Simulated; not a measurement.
# Gd3In3Au3, PBE: a self-consistent calculation at fixed positions

Program: an electronic-structure code (development build), plane waves with its own PAW datasets. The cell is disordered. It was generated, and needn't be a real material.

## Input

Lengths are in Å, energies in eV and positions fractional. Keys for the starting density, mixing and convergence are left out.

```yaml
crystal:
  lattice:
    - [6.389551, 0.53762, 0.168929]
    - [-0.614957, 5.840554, -0.346301]
    - [-0.976679, 1.080131, 5.931902]
  atoms:
    - { symbol: Gd, position: [0.617085, 0.069632, 0.841871], spin: 7.0 }
    - { symbol: Gd, position: [0.944818, 0.214525, 0.419729], spin: 7.0 }
    - { symbol: Gd, position: [0.171629, 0.740043, 0.244182], spin: 7.0 }
    - { symbol: In, position: [0.722248, 0.591943, 0.087022] }
    - { symbol: In, position: [0.418317, 0.291463, 0.229197] }
    - { symbol: In, position: [0.629388, 0.813152, 0.437415] }
    - { symbol: Au, position: [0.071558, 0.195939, 0.959067] }
    - { symbol: Au, position: [0.303164, 0.444889, 0.68023] }
    - { symbol: Au, position: [0.185947, 0.857192, 0.748347] }
kpoints:
  mp_grid: { grid: [3, 3, 3], shift: [0.0, 0.5, 0.5] }
magnetization:
  spin_polarized: true
scf:
  occupations: { method: fermi_dirac }
  lower_state_search: "off"
hamiltonian:
  pseudopotentials: { kind: paw }
  xc: pbe
basis:
  ecutwfc: 420
```

## Result

- Free energy: -84240.8017 eV per cell, -9360.0891 eV per atom (its zero depends on the PAW datasets)
- Energy extrapolated to zero smearing: -84240.6662 eV per cell
- Valence electrons: 150
- k-points at the start of the run: 14
- Spin: collinear
- Total spin moment of the cell: about 21.8 μB

Electrons near each atom are the smooth valence density's integral over a sphere (radii in Å: Gd 1.40, In 1.40, Au 1.40). The spheres may overlap, only waves up to 11 Å⁻¹ are summed, and the values aren't ionic charges. The spin moments are the program's own, from other spheres that don't overlap.

| Atom | Electrons | Spin moment, μB |
|---|---|---|
| Gd 1 | 15.71 | 6.96 |
| Gd 2 | 15.77 | 7.01 |
| Gd 3 | 15.75 | 7.00 |
| In 4 | 11.62 | 0.01 |
| In 5 | 11.58 | 0.00 |
| In 6 | 11.53 | 0.00 |
| Au 7 | 17.97 | 0.00 |
| Au 8 | 17.90 | 0.00 |
| Au 9 | 17.90 | 0.01 |

Long-wave Fourier components of the smooth valence density, as its integral over the cell times exp(-iG·r), in electrons:

| h k l | d, Å | Re | Im |
|---|---|---|---|
| 1 0 0 | 6.369 | 7.23 | -23.1 |
| 0 0 1 | 6.011 | 5.12 | 5.20 |
| 0 1 0 | 5.829 | 8.53 | -8.76 |
| 1 0 -1 | 4.651 | -11.9 | 5.60 |
| 0 1 1 | 4.495 | 9.02 | 5.05 |
| 1 -1 0 | 4.314 | 3.88 | 15.4 |
| 1 1 0 | 4.286 | 10.4 | 1.18 |
| 1 0 1 | 4.136 | 16.3 | -2.37 |
| 0 1 -1 | 3.930 | -1.02 | -19.5 |
| 1 -1 -1 | 3.844 | 12.1 | -13.2 |
| 1 1 1 | 3.522 | -14.6 | -4.21 |
| 1 1 -1 | 3.458 | 4.95 | -8.67 |
| 1 -1 1 | 3.242 | -5.25 | -20.5 |
| 2 0 0 | 3.184 | -10.8 | -27.6 |

This state isn't known to be the ground state.
